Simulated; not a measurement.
# SrGa, PBE: a self-consistent calculation at fixed positions

Program: an electronic-structure code (development build), plane waves with its own PAW datasets. The cell is a known structure type with other elements put in, then strained and with its atoms displaced. It was generated, and needn't be a real material.

## Input

Lengths are in Å, energies in eV and positions fractional. Keys for the starting density, mixing and convergence are left out.

```yaml
crystal:
  lattice:
    - [0.004661, 3.07501, 3.055575]
    - [3.097505, -0.016356, 3.076592]
    - [3.058514, 3.057037, 0.022635]
  atoms:
    - { symbol: Sr, position: [0.989187, 0.028517, 0.048812] }
    - { symbol: Ga, position: [0.54196, 0.481163, 0.461049] }
kpoints:
  mp_grid: { grid: [5, 5, 5], shift: [0.0, 0.0, 0.5] }
magnetization:
  spin_polarized: false
scf:
  occupations: { method: fermi_dirac }
  lower_state_search: "off"
hamiltonian:
  pseudopotentials: { kind: paw }
  xc: pbe
basis:
  ecutwfc: 420
```

## Result

- Free energy: -7326.7770 eV per cell, -3663.3885 eV per atom (its zero depends on the PAW datasets)
- Energy extrapolated to zero smearing: -7326.7469 eV per cell
- Valence electrons: 23
- k-points at the start of the run: 63
- Spin: not polarised

Electrons near each atom are the smooth valence density's integral over a sphere (radii in Å: Sr 1.40, Ga 1.40). The spheres may overlap, only waves up to 11 Å⁻¹ are summed, and the values aren't ionic charges.

| Atom | Electrons |
|---|---|
| Sr 1 | 8.16 |
| Ga 2 | 11.92 |

Long-wave Fourier components of the smooth valence density, as its integral over the cell times exp(-iG·r), in electrons:

| h k l | d, Å | Re | Im |
|---|---|---|---|
| 0 1 0 | 3.572 | -4.36 | -2.17 |
| 1 1 1 | 3.547 | -4.76 | -3.24 |
| 1 0 0 | 3.540 | -4.01 | 2.95 |
| 0 0 1 | 3.512 | -4.31 | -4.05 |
| 0 1 1 | 3.075 | 12.7 | 1.15 |
| 1 0 1 | 3.074 | 13.7 | -1.27 |
| 1 1 0 | 3.054 | 13.6 | -1.84 |
| 1 -1 0 | 2.186 | 9.65 | -2.06 |
| 1 2 1 | 2.183 | 9.58 | -0.01 |
| 2 1 1 | 2.167 | 9.89 | -2.17 |
| 0 1 -1 | 2.166 | 10.1 | -0.56 |
| 1 1 2 | 2.162 | 9.01 | 0.62 |
| 1 0 -1 | 2.152 | 8.98 | -2.55 |
| 0 2 1 | 1.866 | -4.27 | -4.24 |

This state isn't known to be the ground state.
